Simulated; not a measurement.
# Te2OsSc6, HSE06: a self-consistent calculation at fixed positions

Program: an electronic-structure code (development build), plane waves with its own PAW datasets. The cell matches entry 4344168 of the Crystallography Open Database, at 1.016 times its volume per atom.

## Input

Lengths are in Å, energies in eV and positions fractional. Keys for the starting density, mixing and convergence are left out.

```yaml
crystal:
  lattice:
    - [7.667263, 0.0, 0.0]
    - [-3.833631, 6.640048, 0.0]
    - [0.0, 0.0, 3.884398]
  atoms:
    - { symbol: Te, position: [0.3333, 0.6667, 0.0] }
    - { symbol: Te, position: [0.6667, 0.3333, 0.0] }
    - { symbol: Os, position: [0.0, 0.0, 0.5] }
    - { symbol: Sc, position: [0.6126, 0.0, 0.5] }
    - { symbol: Sc, position: [0.3874, 0.3874, 0.5] }
    - { symbol: Sc, position: [0.0, 0.6126, 0.5] }
    - { symbol: Sc, position: [0.2386, 0.0, 0.0] }
    - { symbol: Sc, position: [0.7614, 0.7614, 0.0] }
    - { symbol: Sc, position: [0.0, 0.2386, 0.0] }
kpoints:
  mp_grid: { grid: [2, 2, 3], shift: [0, 0, 0] }
magnetization:
  spin_polarized: false
scf:
  occupations: { method: fermi_dirac }
hamiltonian:
  pseudopotentials: { kind: paw }
  xc: hse06
basis:
  ecutwfc: 420
```

## Result

The hybrid ran on the mesh above. Its free energy and density were then corrected to a 3×3×5 mesh, by adding the change that a PBE run showed between the two meshes.

- Free energy: -38177.2977 eV per cell, -4241.9220 eV per atom (its zero depends on the PAW datasets)
- Valence electrons: 114
- k-points at the start of the run: 6
- Spin: not polarised

Electrons near each atom are the smooth valence density's integral over a sphere (radii in Å: Te 1.40, Os 1.40, Sc 1.40). The spheres may overlap, only waves up to 11 Å⁻¹ are summed, and the values aren't ionic charges.

| Atom | Electrons |
|---|---|
| Te 1 | 14.30 |
| Te 2 | 14.30 |
| Os 3 | 15.01 |
| Sc 4 | 9.43 |
| Sc 5 | 9.43 |
| Sc 6 | 9.43 |
| Sc 7 | 9.64 |
| Sc 8 | 9.64 |
| Sc 9 | 9.64 |

Long-wave Fourier components of the smooth valence density, as its integral over the cell times exp(-iG·r), in electrons:

| h k l | d, Å | Re | Im |
|---|---|---|---|
| 0 1 0 | 6.640 | 6.26 | 0.00 |
| 1 0 0 | 6.640 | 6.26 | 0.00 |
| 1 -1 0 | 6.640 | 6.25 | 0.00 |
| 0 0 1 | 3.884 | 11.2 | 0.00 |
| 1 1 0 | 3.834 | 17.1 | 3.25 |
| 1 -2 0 | 3.834 | 17.1 | 3.25 |
| 2 -1 0 | 3.834 | 17.1 | -3.25 |
| 0 1 1 | 3.353 | -9.02 | 0.00 |
| 0 1 -1 | 3.353 | -9.02 | 0.00 |
| 1 0 1 | 3.353 | -9.02 | 0.00 |
| 1 0 -1 | 3.353 | -9.02 | 0.00 |
| 1 -1 1 | 3.353 | -9.04 | 0.00 |
| 1 -1 -1 | 3.353 | -9.04 | 0.00 |
| 0 2 0 | 3.320 | 1.90 | 0.00 |

This state isn't known to be the ground state.
